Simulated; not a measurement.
# V2P2, PBE: a self-consistent calculation at fixed positions

Program: an electronic-structure code (development build), plane waves with its own PAW datasets. The cell is a known structure type with other elements put in, at an estimated volume. It was generated, and needn't be a real material.

## Input

Lengths are in Å, energies in eV and positions fractional. Keys for the starting density, mixing and convergence are left out.

```yaml
crystal:
  lattice:
    - [2.55747306, 2.55747306, 0.0]
    - [-2.55747306, 2.55747306, 0.0]
    - [0.0, 0.0, 5.11494612]
  atoms:
    - { symbol: V, position: [0.0, 0.0, 0.0], spin: 2.0 }
    - { symbol: V, position: [0.5, 0.5, 0.5], spin: 2.0 }
    - { symbol: P, position: [0.0, 0.0, 0.5] }
    - { symbol: P, position: [0.5, 0.5, 0.0] }
kpoints:
  mp_grid: { grid: [5, 5, 4], shift: [0.0, 0.0, 0.0] }
magnetization:
  spin_polarized: true
scf:
  occupations: { method: fermi_dirac }
hamiltonian:
  pseudopotentials: { kind: paw }
  xc: pbe
basis:
  ecutwfc: 420
```

## Result

- Free energy: -7337.6415 eV per cell, -1834.4104 eV per atom (its zero depends on the PAW datasets)
- Energy extrapolated to zero smearing: -7337.5604 eV per cell
- Valence electrons: 36
- k-points at the start of the run: 18
- Spin: collinear
- Total spin moment of the cell: about 3.5 μB

Electrons near each atom are the smooth valence density's integral over a sphere (radii in Å: V 1.40, P 1.39). The spheres may overlap, only waves up to 11 Å⁻¹ are summed, and the values aren't ionic charges. The spin moments are the program's own, from other spheres that don't overlap.

| Atom | Electrons | Spin moment, μB |
|---|---|---|
| V 1 | 12.03 | 1.64 |
| V 2 | 12.03 | 1.64 |
| P 3 | 4.64 | -0.12 |
| P 4 | 4.64 | -0.12 |

Long-wave Fourier components of the smooth valence density, as the integral over the cell of the density times exp(-iG·r), in electrons:

| h k l | d, Å | Re | Im |
|---|---|---|---|
| 0 1 1 | 2.953 | 13.0 | 0.00 |
| 0 1 -1 | 2.953 | 13.0 | 0.00 |
| 1 0 1 | 2.953 | 13.0 | 0.00 |
| 1 0 -1 | 2.953 | 13.0 | 0.00 |
| 0 0 2 | 2.558 | 16.9 | 0.00 |
| 1 1 0 | 2.558 | 16.9 | 0.00 |
| 1 -1 0 | 2.558 | 16.9 | 0.00 |
| 0 2 0 | 1.808 | 10.3 | 0.00 |
| 1 1 2 | 1.808 | 10.3 | 0.00 |
| 1 1 -2 | 1.808 | 10.3 | 0.00 |
| 1 -1 2 | 1.808 | 10.3 | 0.00 |
| 1 -1 -2 | 1.808 | 10.3 | 0.00 |
| 2 0 0 | 1.808 | 10.3 | 0.00 |
| 0 1 3 | 1.542 | 8.33 | 0.00 |

This state isn't known to be the ground state.
